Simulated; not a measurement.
# Pt8Al4, a composed functional: a self-consistent calculation at fixed positions

Program: an electronic-structure code (development build), plane waves with its own PAW datasets. The cell is a known structure type with other elements put in, at an estimated volume. It was generated, and needn't be a real material.

## Input

Lengths are in Å, energies in eV and positions fractional. Keys for the starting density, mixing and convergence are left out.

```yaml
crystal:
  lattice:
    - [5.270883, 0.0, 0.0]
    - [0.0, 4.030506, 0.0]
    - [0.0, 0.0, 7.838528]
  atoms:
    - { symbol: Pt, position: [0.04, 0.25, 0.21] }
    - { symbol: Pt, position: [0.46, 0.75, 0.71] }
    - { symbol: Pt, position: [0.54, 0.25, 0.29] }
    - { symbol: Pt, position: [0.96, 0.75, 0.79] }
    - { symbol: Pt, position: [0.17, 0.25, 0.57] }
    - { symbol: Pt, position: [0.33, 0.75, 0.07] }
    - { symbol: Pt, position: [0.67, 0.25, 0.93] }
    - { symbol: Pt, position: [0.83, 0.75, 0.43] }
    - { symbol: Al, position: [0.71, 0.25, 0.61] }
    - { symbol: Al, position: [0.79, 0.75, 0.11] }
    - { symbol: Al, position: [0.21, 0.25, 0.89] }
    - { symbol: Al, position: [0.29, 0.75, 0.39] }
kpoints:
  mp_grid: { grid: [4, 5, 3], shift: [0.0, 0.5, 0.0] }
magnetization:
  spin_polarized: false
scf:
  occupations: { method: fermi_dirac, width: 0.0661 }
  lower_state_search: "off"
hamiltonian:
  pseudopotentials: { kind: paw }
  xc:
    exchange: { pbe: { weight: 1.0, kappa: 0.675, mu: 0.2043 } }
    correlation: pbe
basis:
  ecutwfc: 420
```

## Result

- Free energy: -102104.9371 eV per cell, -8508.7448 eV per atom (its zero depends on the PAW datasets)
- Energy extrapolated to zero smearing: -102104.9043 eV per cell
- Valence electrons: 156
- k-points at the start of the run: 18
- Spin: not polarised

Electrons near each atom are the smooth valence density's integral over a sphere (radii in Å: Pt 1.40, Al 1.40). The spheres may overlap, only waves up to 11 Å⁻¹ are summed, and the values aren't ionic charges.

| Atom | Electrons |
|---|---|
| Pt 1 | 17.25 |
| Pt 2 | 17.25 |
| Pt 3 | 17.25 |
| Pt 4 | 17.25 |
| Pt 5 | 17.28 |
| Pt 6 | 17.28 |
| Pt 7 | 17.28 |
| Pt 8 | 17.28 |
| Al 9 | 2.80 |
| Al 10 | 2.80 |
| Al 11 | 2.80 |
| Al 12 | 2.80 |

Long-wave Fourier components of the smooth valence density, as its integral over the cell times exp(-iG·r), in electrons:

| h k l | d, Å | Re | Im |
|---|---|---|---|
| 1 0 1 | 4.374 | -9.87 | 0.00 |
| 1 0 -1 | 4.374 | -9.87 | 0.00 |
| 0 0 2 | 3.919 | -11.8 | 0.00 |
| 0 1 1 | 3.584 | -24.8 | 0.00 |
| 0 1 -1 | 3.584 | 24.8 | 0.00 |
| 1 0 2 | 3.145 | -33.6 | 0.00 |
| 1 0 -2 | 3.145 | 33.6 | 0.00 |
| 1 1 1 | 2.964 | 29.9 | 0.00 |
| 1 1 -1 | 2.964 | 29.9 | 0.00 |
| 1 -1 1 | 2.964 | -29.9 | 0.00 |
| 1 -1 -1 | 2.964 | -29.9 | 0.00 |
| 2 0 0 | 2.635 | 12.1 | 0.00 |
| 2 0 1 | 2.498 | -3.57 | 0.00 |
| 2 0 -1 | 2.498 | 3.57 | 0.00 |

This state isn't known to be the ground state.
